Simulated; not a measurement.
# NiMn3N, HSE06: a self-consistent calculation at fixed positions

Program: an electronic-structure code (development build), plane waves with its own PAW datasets. The cell is strained, with displaced atoms. It was generated, and needn't be a real material.

## Input

Lengths are in Å, energies in eV and positions fractional. Keys for the starting density, mixing and convergence are left out.

```yaml
crystal:
  lattice:
    - [3.828861, 0.012935, 0.032197]
    - [0.012935, 3.842924, 0.031056]
    - [0.032197, 0.031056, 3.856837]
  atoms:
    - { symbol: Ni, position: [0.980419, 0.01827, 0.916304], spin: 2.0 }
    - { symbol: Mn, position: [0.981648, 0.480148, 0.51969], spin: 4.5 }
    - { symbol: Mn, position: [0.447047, 0.043044, 0.476507], spin: 4.5 }
    - { symbol: Mn, position: [0.500222, 0.60113, 0.011777], spin: 4.5 }
    - { symbol: "N", position: [0.560833, 0.466478, 0.49507] }
kpoints:
  mp_grid: { grid: [5, 5, 5], shift: [0, 0, 0] }
magnetization:
  spin_polarized: true
scf:
  occupations: { method: fermi_dirac }
hamiltonian:
  pseudopotentials: { kind: paw }
  xc: hse06
basis:
  ecutwfc: 420
```

## Result

- Free energy: -17914.1135 eV per cell, -3582.8227 eV per atom (its zero depends on the PAW datasets)
- Energy extrapolated to zero smearing: -17914.0859 eV per cell
- Valence electrons: 68
- k-points at the start of the run: 63
- Spin: collinear
- Total spin moment of the cell: about 4.4 μB

Electrons near each atom are the smooth valence density's integral over a sphere (radii in Å: Ni 1.38, Mn 1.40, N 1.02). The spheres may overlap, only waves up to 11 Å⁻¹ are summed, and the values aren't ionic charges. The spin moments are the program's own, from other spheres that don't overlap.

| Atom | Electrons | Spin moment, μB |
|---|---|---|
| Ni 1 | 17.86 | 0.53 |
| Mn 2 | 15.56 | 2.68 |
| Mn 3 | 15.30 | -2.82 |
| Mn 4 | 14.78 | 3.48 |
| N 5 | 5.59 | -0.04 |

Long-wave Fourier components of the smooth valence density, as the integral over the cell of the density times exp(-iG·r), in electrons:

| h k l | d, Å | Re | Im |
|---|---|---|---|
| 0 0 1 | 3.856 | -2.44 | 6.37 |
| 0 1 0 | 3.842 | 1.41 | -0.20 |
| 1 0 0 | 3.828 | 0.22 | 0.86 |
| 0 1 1 | 2.744 | 7.71 | 13.7 |
| 1 0 1 | 2.740 | 2.50 | 12.1 |
| 1 1 0 | 2.721 | 4.72 | -9.18 |
| 1 -1 0 | 2.703 | 5.31 | 1.53 |
| 0 1 -1 | 2.700 | 5.81 | 4.33 |
| 1 0 -1 | 2.694 | 5.19 | -7.65 |
| 1 1 1 | 2.248 | 30.2 | 3.46 |
| 1 -1 1 | 2.214 | 27.3 | 18.1 |
| 1 -1 -1 | 2.213 | 30.7 | 8.21 |
| 1 1 -1 | 2.199 | 30.2 | -7.25 |
| 0 0 2 | 1.928 | 28.1 | 8.26 |

This state isn't known to be the ground state.
